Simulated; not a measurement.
# Si2Se2Zr2, PBEsol with spin-orbit coupling: a self-consistent calculation at fixed positions

Program: an electronic-structure code (development build), plane waves with its own PAW datasets. The cell matches entry 9008350 of the Crystallography Open Database, at 1.017 times its volume per atom.

## Input

Lengths are in Å, energies in eV and positions fractional. Keys for the starting density, mixing and convergence are left out.

```yaml
crystal:
  lattice:
    - [3.64484201, 0.0, 0.0]
    - [0.0, 3.64484201, 0.0]
    - [0.0, 0.0, 8.40807925]
  atoms:
    - { symbol: Si, position: [0.0, 0.0, 0.0] }
    - { symbol: Si, position: [0.5, 0.5, 0.0] }
    - { symbol: Se, position: [0.5, 0.0, 0.6219] }
    - { symbol: Se, position: [0.0, 0.5, 0.3781] }
    - { symbol: Zr, position: [0.5, 0.0, 0.2574] }
    - { symbol: Zr, position: [0.0, 0.5, 0.7426] }
kpoints:
  mp_grid: { grid: [5, 5, 2], shift: [0.0, 0.0, 0.0] }
magnetization:
  noncollinear: true
  spin_orbit: true
scf:
  occupations: { method: fermi_dirac }
hamiltonian:
  pseudopotentials: { kind: paw_fr }
  xc: pbesol
basis:
  ecutwfc: 420
```

## Result

- Free energy: -20357.6668 eV per cell, -3392.9445 eV per atom (its zero depends on the PAW datasets)
- Energy extrapolated to zero smearing: -20357.6334 eV per cell
- Valence electrons: 64
- k-points at the start of the run: 12
- Spin: spinor wavefunctions, with every site's spin moment under 0.01 μB

Electrons near each atom are the smooth valence density's integral over a sphere (radii in Å: Si 1.40, Se 1.40, Zr 1.40). The spheres may overlap, only waves up to 11 Å⁻¹ are summed, and the values aren't ionic charges.

| Atom | Electrons |
|---|---|
| Si 1 | 3.48 |
| Si 2 | 3.48 |
| Se 3 | 15.15 |
| Se 4 | 15.15 |
| Zr 5 | 10.07 |
| Zr 6 | 10.07 |

Long-wave Fourier components of the smooth valence density, as its integral over the cell times exp(-iG·r), in electrons:

| h k l | d, Å | Re | Im |
|---|---|---|---|
| 0 0 1 | 8.408 | -15.9 | 0.00 |
| 0 0 2 | 4.204 | -10.9 | 0.00 |
| 0 1 1 | 3.344 | 0.00 | 2.87 |
| 0 1 -1 | 3.344 | 0.00 | -2.87 |
| 1 0 1 | 3.344 | 0.00 | -2.87 |
| 1 0 -1 | 3.344 | 0.00 | 2.87 |
| 0 0 3 | 2.803 | 16.8 | 0.00 |
| 0 1 2 | 2.754 | 0.00 | -19.6 |
| 0 1 -2 | 2.754 | 0.00 | 19.6 |
| 1 0 2 | 2.754 | 0.00 | 19.6 |
| 1 0 -2 | 2.754 | 0.00 | -19.6 |
| 1 1 0 | 2.577 | -28.0 | 0.00 |
| 1 -1 0 | 2.577 | -28.0 | 0.00 |
| 1 1 1 | 2.464 | 15.0 | 0.00 |

This state isn't known to be the ground state.
